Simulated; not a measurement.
# S2Cu, a composed functional: a self-consistent calculation at fixed positions

Program: an electronic-structure code (development build), plane waves with its own PAW datasets. The cell is a known structure type with other elements put in, at an estimated volume. It was generated, and needn't be a real material.

## Input

Lengths are in Å, energies in eV and positions fractional. Keys for the starting density, mixing and convergence are left out.

```yaml
crystal:
  lattice:
    - [1.64401974, 2.84752254, 0.0]
    - [-1.64401974, 2.84752254, 0.0]
    - [0.0, 0.0, 4.91012668]
  atoms:
    - { symbol: S, position: [0.6667, 0.6666, 0.2729] }
    - { symbol: S, position: [0.3333, 0.3334, 0.7271] }
    - { symbol: Cu, position: [0.0, 0.0, 0.0] }
kpoints:
  mp_grid: { grid: [4, 4, 2], shift: [0, 0, 0] }
magnetization:
  spin_polarized: false
scf:
  occupations: { method: cold, width: 0.027 }
hamiltonian:
  pseudopotentials: { kind: paw }
  xc: { preset: r2scan0, exx: 0.236 }
basis:
  ecutwfc: 500
```

## Result

The hybrid ran on the mesh above. Its free energy and density were then corrected to a 6×6×4 mesh, by adding the change that an r2SCAN run showed between the two meshes.

- Free energy: -8438.9393 eV per cell, -2812.9798 eV per atom (its zero depends on the PAW datasets)
- Valence electrons: 31
- k-points at the start of the run: 14
- Spin: not polarised

Electrons near each atom are the smooth valence density's integral over a sphere (radii in Å: S 1.32, Cu 1.40). The spheres may overlap, only waves up to 11 Å⁻¹ are summed, and the values aren't ionic charges.

| Atom | Electrons |
|---|---|
| S 1 | 5.21 |
| S 2 | 5.21 |
| Cu 3 | 19.07 |

Long-wave Fourier components of the smooth valence density, as the integral over the cell of the density times exp(-iG·r), in electrons:

| h k l | d, Å | Re | Im |
|---|---|---|---|
| 0 0 1 | 4.910 | 15.7 | 0.00 |
| 0 1 0 | 2.848 | 11.9 | 0.00 |
| 1 0 0 | 2.848 | 11.9 | 0.00 |
| 1 1 0 | 2.848 | 11.9 | 0.00 |
| 0 1 1 | 2.463 | 16.2 | 0.00 |
| 0 1 -1 | 2.463 | 10.5 | 0.00 |
| 1 0 1 | 2.463 | 16.2 | 0.00 |
| 1 0 -1 | 2.463 | 10.5 | 0.00 |
| 1 1 1 | 2.463 | 10.5 | 0.00 |
| 1 1 -1 | 2.463 | 16.2 | 0.00 |
| 0 0 2 | 2.455 | 9.88 | 0.00 |
| 0 1 2 | 1.859 | 11.0 | 0.00 |
| 0 1 -2 | 1.859 | 11.4 | 0.00 |
| 1 0 2 | 1.859 | 11.0 | 0.00 |

This state isn't known to be the ground state.
